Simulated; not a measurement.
# Pt2Eu2Ge2, PBE: a self-consistent calculation at fixed positions

Program: an electronic-structure code (development build), plane waves with its own PAW datasets. The cell is a known structure type with other elements put in, then strained and with its atoms displaced. It was generated, and needn't be a real material.

## Input

Lengths are in Å, energies in eV and positions fractional. Keys for the starting density, mixing and convergence are left out.

```yaml
crystal:
  lattice:
    - [4.094119, 0.050698, 0.023743]
    - [0.050698, 4.236565, -0.082488]
    - [0.04515, -0.156859, 7.910589]
  atoms:
    - { symbol: Pt, position: [0.757733, 0.173841, 0.985059] }
    - { symbol: Pt, position: [0.246312, 0.751119, 0.017444] }
    - { symbol: Eu, position: [0.262863, 0.260843, 0.669418] }
    - { symbol: Eu, position: [0.803057, 0.713284, 0.357949] }
    - { symbol: Ge, position: [0.282767, 0.280747, 0.310649] }
    - { symbol: Ge, position: [0.706426, 0.784835, 0.73353] }
kpoints:
  mp_grid: { grid: [5, 4, 3], shift: [0.5, 0.5, 0.0] }
magnetization:
  spin_polarized: false
scf:
  occupations: { method: fermi_dirac }
  lower_state_search: "off"
hamiltonian:
  pseudopotentials: { kind: paw }
  xc: pbe
basis:
  ecutwfc: 420
```

## Result

- Free energy: -51158.0718 eV per cell, -8526.3453 eV per atom (its zero depends on the PAW datasets)
- Energy extrapolated to zero smearing: -51157.2497 eV per cell
- Valence electrons: 98
- k-points at the start of the run: 30
- Spin: not polarised

Electrons near each atom are the smooth valence density's integral over a sphere (radii in Å: Pt 1.40, Eu 1.40, Ge 1.40). The spheres may overlap, only waves up to 11 Å⁻¹ are summed, and the values aren't ionic charges.

| Atom | Electrons |
|---|---|
| Pt 1 | 16.78 |
| Pt 2 | 16.73 |
| Eu 3 | 14.79 |
| Eu 4 | 14.81 |
| Ge 5 | 12.92 |
| Ge 6 | 12.98 |

Long-wave Fourier components of the smooth valence density, as its integral over the cell times exp(-iG·r), in electrons:

| h k l | d, Å | Re | Im |
|---|---|---|---|
| 0 0 1 | 7.906 | 9.83 | 2.07 |
| 0 1 0 | 4.233 | 3.06 | 1.17 |
| 1 0 0 | 4.093 | -1.40 | -0.86 |
| 0 0 2 | 3.953 | -1.50 | 6.54 |
| 0 1 -1 | 3.795 | 7.84 | -3.39 |
| 0 1 1 | 3.672 | 9.10 | 8.97 |
| 1 0 1 | 3.653 | -4.36 | -2.90 |
| 1 0 -1 | 3.617 | 4.75 | 6.09 |
| 1 1 0 | 2.979 | -16.8 | 10.3 |
| 0 1 -2 | 2.948 | 9.34 | 4.21 |
| 1 -1 0 | 2.907 | 15.3 | 4.31 |
| 1 0 2 | 2.861 | -7.80 | 3.68 |
| 0 1 2 | 2.834 | 0.75 | -0.65 |
| 1 0 -2 | 2.826 | 16.3 | -2.00 |

This state isn't known to be the ground state.
